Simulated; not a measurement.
# Fe2Ti2O6, PBE +U: a self-consistent calculation at fixed positions

Program: an electronic-structure code (development build), plane waves with its own PAW datasets. The cell matches entry 9000908 of the Crystallography Open Database, at 1.000 times its volume per atom.

## Input

Lengths are in Å, energies in eV and positions fractional. Keys for the starting density, mixing and convergence are left out.

```yaml
crystal:
  lattice:
    - [2.55864599, 1.47723787, 4.71803282]
    - [-2.55864599, 1.47723787, 4.71803282]
    - [0.0, -2.95446575, 4.71803282]
  atoms:
    - { symbol: Fe, position: [0.3565, 0.3565, 0.3565] }
    - { symbol: Fe, position: [0.6435, 0.6435, 0.6435] }
    - { symbol: Ti, position: [0.14696, 0.14696, 0.14696] }
    - { symbol: Ti, position: [0.85304, 0.85304, 0.85304] }
    - { symbol: O, position: [0.56343, 0.95053, 0.22041] }
    - { symbol: O, position: [0.22041, 0.56343, 0.95053] }
    - { symbol: O, position: [0.95053, 0.22041, 0.56343] }
    - { symbol: O, position: [0.43657, 0.04947, 0.77959] }
    - { symbol: O, position: [0.77959, 0.43657, 0.04947] }
    - { symbol: O, position: [0.04947, 0.77959, 0.43657] }
kpoints:
  mp_grid: { grid: [4, 4, 4], shift: [0.5, 0.5, 0.5] }
magnetization:
  spin_polarized: true
scf:
  occupations: { method: cold, width: 0.0589 }
hamiltonian:
  pseudopotentials: { kind: paw }
  xc: pbe
  hubbard:
    projectors: all-electron-ortho-atomic
    sites:
      - { species: Fe, l: d, u_eff: 2.67 }
      - { species: Ti, l: d, u_eff: 4.47 }
basis:
  ecutwfc: 420
```

## Result

- Free energy: -17362.8540 eV per cell, -1736.2854 eV per atom (its zero depends on the PAW datasets)
- Energy extrapolated to zero smearing: -17362.8540 eV per cell
- Valence electrons: 92
- k-points at the start of the run: 32 (the crystal's symmetry wasn't imposed)
- Spin: collinear
- Total spin moment of the cell: about 8.0 μB

Electrons near each atom are the smooth valence density's integral over a sphere (radii in Å: Fe 1.40, Ti 1.40, O 0.95). The spheres may overlap, only waves up to 11 Å⁻¹ are summed, and the values aren't ionic charges. The spin moments are the program's own, from other spheres that don't overlap.

| Atom | Electrons | Spin moment, μB |
|---|---|---|
| Fe 1 | 15.35 | 3.38 |
| Fe 2 | 15.35 | 3.39 |
| Ti 3 | 11.89 | 0.07 |
| Ti 4 | 11.89 | 0.07 |
| O 5 | 5.77 | 0.05 |
| O 6 | 5.77 | 0.04 |
| O 7 | 5.77 | 0.05 |
| O 8 | 5.77 | 0.04 |
| O 9 | 5.77 | 0.05 |
| O 10 | 5.77 | 0.05 |

Long-wave Fourier components of the smooth valence density, as its integral over the cell times exp(-iG·r), in electrons:

| h k l | d, Å | Re | Im |
|---|---|---|---|
| 1 1 1 | 4.718 | 4.10 | 0.00 |
| 1 0 0 | 4.229 | -3.33 | -0.01 |
| 0 1 0 | 4.229 | -3.35 | -0.03 |
| 0 0 1 | 4.229 | -3.37 | 0.04 |
| 1 1 0 | 3.756 | -13.4 | 0.06 |
| 1 0 1 | 3.756 | -13.4 | -0.04 |
| 0 1 1 | 3.756 | -13.4 | -0.02 |
| 2 1 1 | 2.765 | -28.3 | -0.02 |
| 1 2 1 | 2.765 | -28.4 | -0.06 |
| 1 1 2 | 2.765 | -28.4 | 0.07 |
| 1 -1 0 | 2.559 | 21.3 | 0.00 |
| 0 1 -1 | 2.559 | 21.4 | 0.01 |
| 1 0 -1 | 2.559 | 21.4 | 0.01 |
| 2 2 1 | 2.386 | 1.69 | 0.18 |

This state isn't known to be the ground state.
